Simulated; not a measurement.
# AgO6EuBa2, r2SCAN: a self-consistent calculation at fixed positions

Program: an electronic-structure code (development build), plane waves with its own PAW datasets. The cell is a known structure type with other elements put in, at an estimated volume. It was generated, and needn't be a real material.

## Input

Lengths are in Å, energies in eV and positions fractional. Keys for the starting density, mixing and convergence are left out.

```yaml
crystal:
  lattice:
    - [0.0, 4.200213, 4.200213]
    - [4.200213, 0.0, 4.200213]
    - [4.200213, 4.200213, 0.0]
  atoms:
    - { symbol: Ag, position: [0.0, 0.0, 0.0] }
    - { symbol: O, position: [0.765, 0.235, 0.235] }
    - { symbol: O, position: [0.235, 0.765, 0.235] }
    - { symbol: O, position: [0.235, 0.765, 0.765] }
    - { symbol: O, position: [0.765, 0.235, 0.765] }
    - { symbol: O, position: [0.235, 0.235, 0.765] }
    - { symbol: O, position: [0.765, 0.765, 0.235] }
    - { symbol: Eu, position: [0.5, 0.5, 0.5] }
    - { symbol: Ba, position: [0.25, 0.25, 0.25] }
    - { symbol: Ba, position: [0.75, 0.75, 0.75] }
kpoints:
  mp_grid: { grid: [4, 4, 4], shift: [0.0, 0.0, 0.0] }
magnetization:
  spin_polarized: false
scf:
  occupations: { method: fermi_dirac }
  lower_state_search: standard
hamiltonian:
  pseudopotentials: { kind: paw }
  xc: r2scan
basis:
  ecutwfc: 500
```

## Result

- Free energy: -31723.0107 eV per cell, -3172.3011 eV per atom (its zero depends on the PAW datasets)
- Energy extrapolated to zero smearing: -31722.9862 eV per cell
- Valence electrons: 92
- k-points at the start of the run: 36 (the crystal's symmetry wasn't imposed)
- Spin: not polarised

Electrons near each atom are the smooth valence density's integral over a sphere (radii in Å: Ag 1.40, O 0.95, Eu 1.40, Ba 1.40). The spheres may overlap, only waves up to 11 Å⁻¹ are summed, and the values aren't ionic charges.

| Atom | Electrons |
|---|---|
| Ag 1 | 18.97 |
| O 2 | 5.67 |
| O 3 | 5.67 |
| O 4 | 5.67 |
| O 5 | 5.67 |
| O 6 | 5.67 |
| O 7 | 5.67 |
| Eu 8 | 14.97 |
| Ba 9 | 7.35 |
| Ba 10 | 7.35 |

Long-wave Fourier components of the smooth valence density, as its integral over the cell times exp(-iG·r), in electrons:

| h k l | d, Å | Re | Im |
|---|---|---|---|
| 0 0 1 | 4.850 | 5.75 | 0.00 |
| 0 1 0 | 4.850 | 5.75 | 0.00 |
| 1 0 0 | 4.850 | 5.75 | 0.00 |
| 1 1 1 | 4.850 | 5.75 | 0.00 |
| 0 1 1 | 4.200 | 26.7 | 0.00 |
| 1 0 1 | 4.200 | 26.7 | 0.00 |
| 1 1 0 | 4.200 | 26.7 | 0.00 |
| 0 1 -1 | 2.970 | 19.6 | 0.00 |
| 1 0 -1 | 2.970 | 19.6 | 0.00 |
| 1 1 2 | 2.970 | 19.6 | 0.00 |
| 1 2 1 | 2.970 | 19.6 | 0.00 |
| 1 -1 0 | 2.970 | 19.6 | 0.00 |
| 2 1 1 | 2.970 | 19.6 | 0.00 |
| 0 1 2 | 2.533 | 2.02 | 0.00 |

This state isn't known to be the ground state.
